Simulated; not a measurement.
# NiCuEu, PBE: a self-consistent calculation at fixed positions

Program: an electronic-structure code (development build), plane waves with its own PAW datasets. The cell is a known structure type with other elements put in, at an estimated volume. It was generated, and needn't be a real material.

## Input

Lengths are in Å, energies in eV and positions fractional. Keys for the starting density, mixing and convergence are left out.

```yaml
crystal:
  lattice:
    - [2.305466, 3.993179, 0.0]
    - [-2.305466, 3.993179, 0.0]
    - [0.0, 0.0, 4.343453]
  atoms:
    - { symbol: Ni, position: [0.6667, 0.6666, 0.0] }
    - { symbol: Cu, position: [0.6667, 0.6666, 0.5] }
    - { symbol: Eu, position: [0.0, 0.0, 0.5] }
kpoints:
  mp_grid: { grid: [5, 5, 4], shift: [0.0, 0.0, 0.0] }
magnetization:
  spin_polarized: false
scf:
  occupations: { method: gaussian, width: 0.0831 }
  lower_state_search: "off"
hamiltonian:
  pseudopotentials: { kind: paw }
  xc: pbe
basis:
  ecutwfc: 420
```

## Result

- Free energy: -21222.2483 eV per cell, -7074.0828 eV per atom (its zero depends on the PAW datasets)
- Energy extrapolated to zero smearing: -21222.1939 eV per cell
- Valence electrons: 54
- k-points at the start of the run: 27
- Spin: not polarised

Electrons near each atom are the smooth valence density's integral over a sphere (radii in Å: Ni 1.38, Cu 1.40, Eu 1.40). The spheres may overlap, only waves up to 11 Å⁻¹ are summed, and the values aren't ionic charges.

| Atom | Electrons |
|---|---|
| Ni 1 | 17.50 |
| Cu 2 | 18.90 |
| Eu 3 | 14.74 |

Long-wave Fourier components of the smooth valence density, as its integral over the cell times exp(-iG·r), in electrons:

| h k l | d, Å | Re | Im |
|---|---|---|---|
| 0 0 1 | 4.343 | -13.3 | 0.00 |
| 0 1 0 | 3.993 | -3.95 | 27.2 |
| 1 0 0 | 3.993 | -3.92 | 27.2 |
| 1 1 0 | 3.993 | -3.92 | -27.2 |
| 0 1 1 | 2.940 | -9.02 | -0.88 |
| 0 1 -1 | 2.940 | -9.02 | -0.88 |
| 1 0 1 | 2.940 | -9.03 | -0.88 |
| 1 0 -1 | 2.940 | -9.03 | -0.88 |
| 1 1 1 | 2.940 | -9.03 | 0.88 |
| 1 1 -1 | 2.940 | -9.03 | 0.88 |
| 1 -1 0 | 2.305 | 31.5 | -0.02 |
| 1 2 0 | 2.305 | 31.5 | 0.02 |
| 2 1 0 | 2.305 | 31.5 | 0.00 |
| 0 0 2 | 2.172 | 29.9 | 0.00 |

A later search on this cell and these settings reached a state 14 meV per atom lower, so the state above isn't the ground state.
